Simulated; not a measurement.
# PrCs2F6, r2SCAN: a self-consistent calculation at fixed positions

Program: an electronic-structure code (development build), plane waves with its own PAW datasets. The cell is a known structure type with other elements put in, at an estimated volume. It was generated, and needn't be a real material.

## Input

Lengths are in Å, energies in eV and positions fractional. Keys for the starting density, mixing and convergence are left out.

```yaml
crystal:
  lattice:
    - [0.0, 4.62199086, 4.62199086]
    - [4.62199086, 0.0, 4.62199086]
    - [4.62199086, 4.62199086, 0.0]
  atoms:
    - { symbol: Pr, position: [0.0, 0.0, 0.0], spin: 1.0 }
    - { symbol: Cs, position: [0.25, 0.25, 0.25] }
    - { symbol: Cs, position: [0.75, 0.75, 0.75] }
    - { symbol: F, position: [0.76882454, 0.23117546, 0.23117546] }
    - { symbol: F, position: [0.23117546, 0.76882454, 0.76882454] }
    - { symbol: F, position: [0.23117546, 0.76882454, 0.23117546] }
    - { symbol: F, position: [0.76882454, 0.23117546, 0.76882454] }
    - { symbol: F, position: [0.23117546, 0.23117546, 0.76882454] }
    - { symbol: F, position: [0.76882454, 0.76882454, 0.23117546] }
kpoints:
  mp_grid: { grid: [4, 4, 4], shift: [0.0, 0.0, 0.0] }
magnetization:
  spin_polarized: true
scf:
  occupations: { method: fermi_dirac }
hamiltonian:
  pseudopotentials: { kind: paw }
  xc: r2scan
basis:
  ecutwfc: 500
```

## Result

- Free energy: -23192.9467 eV per cell, -2576.9941 eV per atom (its zero depends on the PAW datasets)
- Energy extrapolated to zero smearing: -23192.9465 eV per cell
- Valence electrons: 73
- k-points at the start of the run: 8
- Spin: collinear
- Total spin moment of the cell: about 1.0 μB

Electrons near each atom are the smooth valence density's integral over a sphere (radii in Å: Pr 1.40, Cs 1.40, F 0.96). The spheres may overlap, only waves up to 11 Å⁻¹ are summed, and the values aren't ionic charges. The spin moments are the program's own, from other spheres that don't overlap.

| Atom | Electrons | Spin moment, μB |
|---|---|---|
| Pr 1 | 10.72 | 1.09 |
| Cs 2 | 6.68 | 0.00 |
| Cs 3 | 6.68 | 0.00 |
| F 4 | 6.71 | -0.03 |
| F 5 | 6.71 | -0.03 |
| F 6 | 6.71 | -0.03 |
| F 7 | 6.71 | -0.03 |
| F 8 | 6.71 | -0.03 |
| F 9 | 6.71 | -0.03 |

Long-wave Fourier components of the smooth valence density, as the integral over the cell of the density times exp(-iG·r), in electrons:

| h k l | d, Å | Re | Im |
|---|---|---|---|
| 0 0 1 | 5.337 | 13.9 | 0.00 |
| 0 1 0 | 5.337 | 13.9 | 0.00 |
| 1 0 0 | 5.337 | 13.9 | 0.00 |
| 1 1 1 | 5.337 | 13.9 | 0.00 |
| 0 1 1 | 4.622 | 11.0 | 0.00 |
| 1 0 1 | 4.622 | 11.0 | 0.00 |
| 1 1 0 | 4.622 | 11.0 | 0.00 |
| 1 2 1 | 3.268 | 2.34 | 0.00 |
| 2 1 1 | 3.268 | 2.34 | 0.00 |
| 0 1 -1 | 3.268 | 2.34 | 0.00 |
| 1 0 -1 | 3.268 | 2.34 | 0.00 |
| 1 1 2 | 3.268 | 2.34 | 0.00 |
| 1 -1 0 | 3.268 | 2.34 | 0.00 |
| 0 1 2 | 2.787 | 3.76 | 0.00 |

This state isn't known to be the ground state. An open f shell has many self-consistent states, and a run often ends in a higher one.
